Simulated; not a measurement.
# CoCl2, HSE06: a self-consistent calculation at fixed positions

Program: an electronic-structure code (development build), plane waves with its own PAW datasets. The cell is strained, with displaced atoms. It was generated, and needn't be a real material.

## Input

Lengths are in Å, energies in eV and positions fractional. Keys for the starting density, mixing and convergence are left out.

```yaml
crystal:
  lattice:
    - [1.751967, 3.062936, -0.079636]
    - [-1.854818, 3.122317, -0.070602]
    - [-1.835346, 0.918362, 6.079311]
  atoms:
    - { symbol: Co, position: [0.001733, 0.989536, 0.998712], spin: 3.0 }
    - { symbol: Cl, position: [0.258401, 0.501482, 0.756747] }
    - { symbol: Cl, position: [0.74542, 0.525999, 0.233707] }
kpoints:
  mp_grid: { grid: [6, 6, 3], shift: [0, 0, 0] }
magnetization:
  spin_polarized: true
scf:
  occupations: { method: fermi_dirac }
hamiltonian:
  pseudopotentials: { kind: paw }
  xc: hse06
basis:
  ecutwfc: 420
```

## Result

- Free energy: -7287.9894 eV per cell, -2429.3298 eV per atom (its zero depends on the PAW datasets)
- Energy extrapolated to zero smearing: -7287.9894 eV per cell
- Valence electrons: 31
- k-points at the start of the run: 56
- Spin: collinear
- Total spin moment of the cell: about 3.0 μB

Electrons near each atom are the smooth valence density's integral over a sphere (radii in Å: Co 1.39, Cl 1.28). The spheres may overlap, only waves up to 11 Å⁻¹ are summed, and the values aren't ionic charges. The spin moments are the program's own, from other spheres that don't overlap.

| Atom | Electrons | Spin moment, μB |
|---|---|---|
| Co 1 | 15.87 | 2.71 |
| Cl 2 | 6.24 | 0.10 |
| Cl 3 | 6.25 | 0.10 |

Long-wave Fourier components of the smooth valence density, as its integral over the cell times exp(-iG·r), in electrons:

| h k l | d, Å | Re | Im |
|---|---|---|---|
| 0 0 1 | 6.095 | 16.2 | 0.16 |
| 0 1 1 | 3.104 | 12.5 | 0.93 |
| 1 1 0 | 3.070 | 12.2 | 0.72 |
| 0 0 2 | 3.047 | 5.48 | -0.22 |
| 1 0 0 | 3.013 | 12.1 | -0.13 |
| 0 1 0 | 3.004 | 5.37 | 1.44 |
| 1 0 -1 | 2.936 | 5.46 | 0.05 |
| 1 1 1 | 2.885 | 5.54 | 1.23 |
| 1 1 -1 | 2.618 | 17.0 | -0.16 |
| 0 1 2 | 2.576 | 16.8 | 0.80 |
| 1 0 1 | 2.515 | 16.4 | 0.06 |
| 0 1 -1 | 2.414 | 10.2 | 0.74 |
| 1 0 -2 | 2.385 | 10.4 | -0.25 |
| 1 1 2 | 2.306 | 10.1 | 0.80 |

This state isn't known to be the ground state.
